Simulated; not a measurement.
# La2Zn2, r2SCAN: a self-consistent calculation at fixed positions

Program: an electronic-structure code (development build), plane waves with its own PAW datasets. The cell is strained, with displaced atoms. It was generated, and needn't be a real material.

## Input

Lengths are in Å, energies in eV and positions fractional. Keys for the starting density, mixing and convergence are left out.

```yaml
crystal:
  lattice:
    - [7.768563, -0.227974, 0.128642]
    - [-0.113987, 3.818483, 0.078786]
    - [0.064321, 0.078786, 3.897196]
  atoms:
    - { symbol: La, position: [0.000479, 0.003289, 0.021931] }
    - { symbol: La, position: [0.498548, 0.00068, 0.985196] }
    - { symbol: Zn, position: [0.247712, 0.500509, 0.507368] }
    - { symbol: Zn, position: [0.751002, 0.521642, 0.509455] }
kpoints:
  mp_grid: { grid: [3, 5, 5], shift: [0.0, 0.5, 0.0] }
magnetization:
  spin_polarized: false
scf:
  occupations: { method: fermi_dirac }
  lower_state_search: "off"
hamiltonian:
  pseudopotentials: { kind: paw }
  xc: r2scan
basis:
  ecutwfc: 500
```

## Result

- Free energy: -19181.8847 eV per cell, -4795.4712 eV per atom (its zero depends on the PAW datasets)
- Energy extrapolated to zero smearing: -19181.8146 eV per cell
- Valence electrons: 46
- k-points at the start of the run: 38
- Spin: not polarised

Electrons near each atom are the smooth valence density's integral over a sphere (radii in Å: La 1.40, Zn 1.40). The spheres may overlap, only waves up to 11 Å⁻¹ are summed, and the values aren't ionic charges.

| Atom | Electrons |
|---|---|
| La 1 | 8.15 |
| La 2 | 8.14 |
| Zn 3 | 11.12 |
| Zn 4 | 11.12 |

Long-wave Fourier components of the smooth valence density, as its integral over the cell times exp(-iG·r), in electrons:

| h k l | d, Å | Re | Im |
|---|---|---|---|
| 1 0 0 | 7.755 | 0.24 | -0.11 |
| 0 0 1 | 3.893 | -7.90 | 0.77 |
| 2 0 0 | 3.877 | -7.88 | -0.09 |
| 0 1 0 | 3.811 | -7.89 | 1.19 |
| 1 0 1 | 3.529 | -0.33 | -1.21 |
| 1 -1 0 | 3.505 | 1.03 | 0.10 |
| 1 0 -1 | 3.432 | -0.10 | 1.05 |
| 1 1 0 | 3.342 | -1.38 | -0.04 |
| 2 -1 0 | 2.804 | 23.1 | 1.39 |
| 2 0 1 | 2.796 | 23.0 | -0.84 |
| 0 1 1 | 2.783 | 22.7 | -2.21 |
| 2 0 -1 | 2.700 | 22.2 | 1.14 |
| 0 1 -1 | 2.667 | 21.9 | -0.20 |
| 2 1 0 | 2.640 | 21.7 | -1.00 |

This state isn't known to be the ground state.
